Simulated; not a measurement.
# I3CsGe, PBE with spin-orbit coupling: a self-consistent calculation at fixed positions

Program: an electronic-structure code (development build), plane waves with its own PAW datasets. The cell is strained, with displaced atoms. It was generated, and needn't be a real material.

## Input

Lengths are in Å, energies in eV and positions fractional. Keys for the starting density, mixing and convergence are left out.

```yaml
crystal:
  lattice:
    - [4.208853, 2.470353, 3.432264]
    - [-4.300619, 2.536308, 3.495703]
    - [0.011236, -4.914366, 3.401009]
  atoms:
    - { symbol: I, position: [0.475029, 0.976542, 0.476881] }
    - { symbol: I, position: [0.471349, 0.532294, 0.039763] }
    - { symbol: I, position: [0.003926, 0.463573, 0.561753] }
    - { symbol: Cs, position: [0.061704, 0.999787, 0.945905] }
    - { symbol: Ge, position: [0.518403, 0.586795, 0.5759] }
kpoints:
  mp_grid: { grid: [3, 3, 3], shift: [0.5, 0.5, 0.5] }
magnetization:
  noncollinear: true
  spin_orbit: true
scf:
  occupations: { method: cold, width: 0.0328 }
hamiltonian:
  pseudopotentials: { kind: paw_fr }
  xc: pbe
basis:
  ecutwfc: 420
```

## Result

- Free energy: -32521.4940 eV per cell, -6504.2988 eV per atom (its zero depends on the PAW datasets)
- Energy extrapolated to zero smearing: -32521.4940 eV per cell
- Valence electrons: 74
- k-points at the start of the run: 14
- Spin: spinor wavefunctions, with every site's spin moment under 0.01 μB

Electrons near each atom are the smooth valence density's integral over a sphere (radii in Å: I 1.40, Cs 1.40, Ge 1.40). The spheres may overlap, only waves up to 11 Å⁻¹ are summed, and the values aren't ionic charges.

| Atom | Electrons |
|---|---|
| I 1 | 15.18 |
| I 2 | 15.11 |
| I 3 | 15.10 |
| Cs 4 | 6.69 |
| Ge 5 | 12.66 |

Long-wave Fourier components of the smooth valence density, as its integral over the cell times exp(-iG·r), in electrons:

| h k l | d, Å | Re | Im |
|---|---|---|---|
| 0 1 0 | 6.094 | -18.4 | 8.22 |
| 0 0 1 | 5.975 | -18.7 | 7.67 |
| 1 0 0 | 5.966 | -20.5 | -6.34 |
| 0 1 -1 | 4.303 | 0.59 | 4.41 |
| 1 1 0 | 4.272 | 1.48 | -15.6 |
| 1 -1 0 | 4.254 | 1.35 | 10.7 |
| 1 0 -1 | 4.247 | 3.25 | -9.15 |
| 0 1 1 | 4.231 | -0.60 | -7.98 |
| 1 0 1 | 4.197 | 1.88 | 3.32 |
| 1 1 -1 | 3.509 | 24.7 | 10.1 |
| 1 -1 1 | 3.471 | 25.2 | -3.24 |
| 1 -1 -1 | 3.460 | 28.1 | -3.98 |
| 1 1 1 | 3.442 | 31.6 | 8.95 |
| 0 2 0 | 3.047 | 36.0 | -5.01 |

This state isn't known to be the ground state.
